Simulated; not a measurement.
# Cs3AlF7, RPBE: a self-consistent calculation at fixed positions

Program: an electronic-structure code (development build), plane waves with its own PAW datasets. The cell is a crystal's, with a point defect. It was generated, and needn't be a real material.

## Input

Lengths are in Å, energies in eV and positions fractional. Keys for the starting density, mixing and convergence are left out.

```yaml
crystal:
  lattice:
    - [-0.103707, 4.913121, 4.809498]
    - [4.50705, 0.003228, 4.702563]
    - [4.525266, 4.824402, -0.014988]
  atoms:
    - { symbol: Cs, position: [0.236841, 0.247545, 0.215653] }
    - { symbol: Cs, position: [0.718006, 0.779677, 0.743687] }
    - { symbol: Cs, position: [0.999224, 0.029613, 0.986968] }
    - { symbol: Al, position: [0.483492, 0.519675, 0.502036] }
    - { symbol: F, position: [0.308497, 0.697988, 0.322901] }
    - { symbol: F, position: [0.316037, 0.700407, 0.68102] }
    - { symbol: F, position: [0.694523, 0.2839, 0.690618] }
    - { symbol: F, position: [0.696495, 0.295472, 0.310099] }
    - { symbol: F, position: [0.301035, 0.306012, 0.695764] }
    - { symbol: F, position: [0.665938, 0.687832, 0.325232] }
    - { symbol: F, position: [0.545557, 0.280502, 0.415989] }
kpoints:
  mp_grid: { grid: [3, 4, 4], shift: [0.5, 0.5, 0.5] }
magnetization:
  spin_polarized: false
scf:
  occupations: { method: fermi_dirac }
  lower_state_search: "off"
hamiltonian:
  pseudopotentials: { kind: paw }
  xc: rpbe
basis:
  ecutwfc: 420
```

## Result

- Free energy: -23240.0886 eV per cell, -2112.7353 eV per atom (its zero depends on the PAW datasets)
- Energy extrapolated to zero smearing: -23240.0345 eV per cell
- Valence electrons: 79
- k-points at the start of the run: 24
- Spin: not polarised

Electrons near each atom are the smooth valence density's integral over a sphere (radii in Å: Cs 1.40, Al 1.40, F 0.96). The spheres may overlap, only waves up to 11 Å⁻¹ are summed, and the values aren't ionic charges.

| Atom | Electrons |
|---|---|
| Cs 1 | 6.72 |
| Cs 2 | 6.72 |
| Cs 3 | 6.76 |
| Al 4 | 6.34 |
| F 5 | 6.80 |
| F 6 | 6.83 |
| F 7 | 6.73 |
| F 8 | 8.89 |
| F 9 | 6.82 |
| F 10 | 6.81 |
| F 11 | 8.98 |

Long-wave Fourier components of the smooth valence density, as its integral over the cell times exp(-iG·r), in electrons:

| h k l | d, Å | Re | Im |
|---|---|---|---|
| 1 0 0 | 5.575 | -17.1 | 0.89 |
| 0 0 1 | 5.441 | -15.4 | -1.78 |
| 1 1 1 | 5.410 | -12.3 | -7.17 |
| 0 1 0 | 5.409 | -7.68 | -7.32 |
| 1 0 1 | 4.866 | 18.5 | -0.08 |
| 1 1 0 | 4.762 | 15.1 | 2.92 |
| 0 1 1 | 4.566 | 10.1 | 3.42 |
| 2 1 1 | 3.436 | 8.50 | 5.75 |
| 0 1 -1 | 3.372 | 8.93 | -0.33 |
| 1 -1 0 | 3.360 | 4.18 | -0.63 |
| 1 0 -1 | 3.339 | 11.0 | -4.11 |
| 1 1 2 | 3.301 | 4.18 | 6.27 |
| 1 2 1 | 3.254 | -0.94 | 0.07 |
| 2 0 1 | 2.948 | -0.80 | -1.03 |

This state isn't known to be the ground state.
